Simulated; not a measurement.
# Co5Tm, PBE: a self-consistent calculation at fixed positions

Program: an electronic-structure code (development build), plane waves with its own PAW datasets. The cell is a known structure type with other elements put in, then strained and with its atoms displaced. It was generated, and needn't be a real material.

## Input

Lengths are in Å, energies in eV and positions fractional. Keys for the starting density, mixing and convergence are left out.

```yaml
crystal:
  lattice:
    - [4.834886, 0.01008, -0.093288]
    - [-2.408714, 4.193259, 0.102293]
    - [-0.076564, 0.052739, 4.023085]
  atoms:
    - { symbol: Co, position: [0.523234, 0.023494, 0.454494] }
    - { symbol: Co, position: [0.459035, 0.476995, 0.497018] }
    - { symbol: Co, position: [0.947657, 0.445773, 0.524571] }
    - { symbol: Tm, position: [0.048767, 0.034844, 0.00229] }
    - { symbol: Co, position: [0.303991, 0.636729, 0.000547] }
    - { symbol: Co, position: [0.69347, 0.354984, 0.986228] }
kpoints:
  mp_grid: { grid: [4, 4, 5], shift: [0.0, 0.0, 0.0] }
magnetization:
  spin_polarized: true
scf:
  occupations: { method: methfessel_paxton, width: 0.015 }
hamiltonian:
  pseudopotentials: { kind: paw }
  xc: pbe
basis:
  ecutwfc: 420
```

## Result

- Free energy: -38541.6275 eV per cell, -6423.6046 eV per atom (its zero depends on the PAW datasets)
- Energy extrapolated to zero smearing: -38541.6274 eV per cell
- Valence electrons: 108
- k-points at the start of the run: 42
- Spin: collinear
- Total spin moment of the cell: about 9.0 μB

Electrons near each atom are the smooth valence density's integral over a sphere (radii in Å: Co 1.39, Tm 1.40). The spheres may overlap, only waves up to 11 Å⁻¹ are summed, and the values aren't ionic charges. The spin moments are the program's own, from other spheres that don't overlap.

| Atom | Electrons | Spin moment, μB |
|---|---|---|
| Co 1 | 17.06 | 1.64 |
| Co 2 | 16.93 | 1.61 |
| Co 3 | 17.27 | 1.58 |
| Tm 4 | 21.01 | 1.47 |
| Co 5 | 16.92 | 1.58 |
| Co 6 | 17.09 | 1.54 |

Long-wave Fourier components of the smooth valence density, as its integral over the cell times exp(-iG·r), in electrons:

| h k l | d, Å | Re | Im |
|---|---|---|---|
| 0 1 0 | 4.197 | -13.9 | -13.6 |
| 1 0 0 | 4.197 | -6.77 | -2.58 |
| 1 -1 0 | 4.179 | -10.9 | 0.42 |
| 0 0 1 | 4.020 | 4.66 | -1.18 |
| 1 -1 -1 | 2.967 | 13.8 | -3.22 |
| 0 1 1 | 2.942 | 12.4 | -2.00 |
| 1 0 -1 | 2.933 | 19.8 | -12.3 |
| 1 0 1 | 2.874 | 17.1 | -2.38 |
| 0 1 -1 | 2.865 | 10.4 | 9.70 |
| 1 -1 1 | 2.832 | 15.2 | -1.97 |
| 1 1 0 | 2.427 | 23.5 | -5.43 |
| 1 -2 0 | 2.416 | 23.6 | -4.36 |
| 2 -1 0 | 2.416 | 24.4 | -14.5 |
| 1 -2 -1 | 2.111 | 41.8 | 0.19 |

This state isn't known to be the ground state. An open f shell has many self-consistent states, and a run often ends in a higher one.
